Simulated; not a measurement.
# CrCuHf, a composed functional: a self-consistent calculation at fixed positions

Program: an electronic-structure code (development build), plane waves with its own PAW datasets. The cell is a known structure type with other elements put in, at an estimated volume. It was generated, and needn't be a real material.

## Input

Lengths are in Å, energies in eV and positions fractional. Keys for the starting density, mixing and convergence are left out.

```yaml
crystal:
  lattice:
    - [1.81288809, 3.14001339, 0.0]
    - [-1.81288809, 3.14001339, 0.0]
    - [0.0, 0.0, 5.87912075]
  atoms:
    - { symbol: Cr, position: [0.3333, 0.3334, 0.226], spin: 3.0 }
    - { symbol: Cu, position: [0.3333, 0.3334, 0.631], spin: 1.0 }
    - { symbol: Hf, position: [0.0, 0.0, 0.0], spin: 0.0 }
kpoints:
  mp_grid: { grid: [4, 4, 2], shift: [0, 0, 0] }
magnetization:
  spin_polarized: true
scf:
  occupations: { method: fermi_dirac }
  lower_state_search: full
hamiltonian:
  pseudopotentials: { kind: paw }
  xc:
    exchange: pbe
    correlation: pbe
    exx: { coeff: 0.221, omega: 0.101 }
basis:
  ecutwfc: 420
```

## Result

The hybrid ran on the mesh above. Its free energy and density were then corrected to a 6×6×3 mesh, by adding the change that a PBE run showed between the two meshes.

- Free energy: -25718.5067 eV per cell, -8572.8356 eV per atom (its zero depends on the PAW datasets)
- Valence electrons: 59
- Spin: collinear
- Total spin moment of the cell: about 3.2 μB

Electrons near each atom are the smooth valence density's integral over a sphere (radii in Å: Cr 1.40, Cu 1.40, Hf 1.40). The spheres may overlap, only waves up to 11 Å⁻¹ are summed, and the values aren't ionic charges. The spin moments are the program's own, from other spheres that don't overlap.

| Atom | Electrons | Spin moment, μB |
|---|---|---|
| Cr 1 | 13.44 | 3.19 |
| Cu 2 | 18.25 | 0.01 |
| Hf 3 | 24.04 | -0.07 |

Long-wave Fourier components of the smooth valence density, as its integral over the cell times exp(-iG·r), in electrons:

| h k l | d, Å | Re | Im |
|---|---|---|---|
| 0 0 1 | 5.879 | 12.9 | 0.58 |
| 0 1 0 | 3.140 | 5.53 | -21.2 |
| 1 0 0 | 3.140 | 5.54 | -21.2 |
| 1 1 0 | 3.140 | 5.54 | 21.2 |
| 0 0 2 | 2.940 | 7.28 | -17.4 |
| 0 1 1 | 2.770 | 21.8 | 6.20 |
| 0 1 -1 | 2.770 | 19.0 | 7.84 |
| 1 0 1 | 2.770 | 21.8 | 6.20 |
| 1 0 -1 | 2.770 | 19.0 | 7.84 |
| 1 1 1 | 2.770 | 19.0 | -7.84 |
| 1 1 -1 | 2.770 | 21.8 | -6.20 |
| 0 1 2 | 2.146 | 4.74 | 13.8 |
| 0 1 -2 | 2.146 | 29.3 | -0.47 |
| 1 0 2 | 2.146 | 4.73 | 13.8 |

This state isn't known to be the ground state.
